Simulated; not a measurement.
# K2Cr2As2, HSE06: a self-consistent calculation at fixed positions

Program: an electronic-structure code (development build), plane waves with its own PAW datasets. The cell is a known structure type with other elements put in, at an estimated volume. It was generated, and needn't be a real material.

## Input

Lengths are in Å, energies in eV and positions fractional. Keys for the starting density, mixing and convergence are left out.

```yaml
crystal:
  lattice:
    - [4.317239, 0.0, 0.0]
    - [-2.158619, 3.738842, 0.0]
    - [0.0, 0.0, 10.112736]
  atoms:
    - { symbol: K, position: [0.0, 0.0, 0.0] }
    - { symbol: K, position: [0.0, 0.0, 0.5] }
    - { symbol: Cr, position: [0.3333, 0.6667, 0.75] }
    - { symbol: Cr, position: [0.6666, 0.3333, 0.25] }
    - { symbol: As, position: [0.3333, 0.6667, 0.25] }
    - { symbol: As, position: [0.6666, 0.3333, 0.75] }
kpoints:
  mp_grid: { grid: [3, 3, 1], shift: [0, 0, 0] }
magnetization:
  spin_polarized: false
scf:
  occupations: { method: gaussian, width: 0.0137 }
hamiltonian:
  pseudopotentials: { kind: paw }
  xc: hse06
basis:
  ecutwfc: 420
```

## Result

The hybrid ran on the mesh above. Its free energy and density were then corrected to a 5×5×2 mesh, by adding the change that a PBE run showed between the two meshes.

- Free energy: -19539.5879 eV per cell, -3256.5980 eV per atom (its zero depends on the PAW datasets)
- Valence electrons: 76
- k-points at the start of the run: 4
- Spin: not polarised

Electrons near each atom are the smooth valence density's integral over a sphere (radii in Å: K 1.40, Cr 1.40, As 1.40). The spheres may overlap, only waves up to 11 Å⁻¹ are summed, and the values aren't ionic charges.

| Atom | Electrons |
|---|---|
| K 1 | 7.85 |
| K 2 | 7.85 |
| Cr 3 | 13.10 |
| Cr 4 | 13.10 |
| As 5 | 14.18 |
| As 6 | 14.18 |

Long-wave Fourier components of the smooth valence density, as its integral over the cell times exp(-iG·r), in electrons:

| h k l | d, Å | Re | Im |
|---|---|---|---|
| 0 0 2 | 5.056 | -35.7 | 0.00 |
| 0 1 0 | 3.739 | -10.0 | 0.00 |
| 1 0 0 | 3.739 | -10.0 | -0.01 |
| 1 -1 0 | 3.739 | -10.0 | -0.01 |
| 0 1 1 | 3.507 | 1.59 | 0.00 |
| 0 1 -1 | 3.507 | -1.59 | 0.00 |
| 1 0 1 | 3.507 | -1.58 | 0.00 |
| 1 0 -1 | 3.507 | 1.58 | 0.00 |
| 1 -1 1 | 3.507 | 1.58 | 0.00 |
| 1 -1 -1 | 3.507 | -1.58 | 0.00 |
| 0 1 2 | 3.006 | 29.6 | 0.00 |
| 0 1 -2 | 3.006 | 29.6 | 0.00 |
| 1 0 2 | 3.006 | 29.6 | 0.01 |
| 1 0 -2 | 3.006 | 29.6 | 0.01 |

This state isn't known to be the ground state.
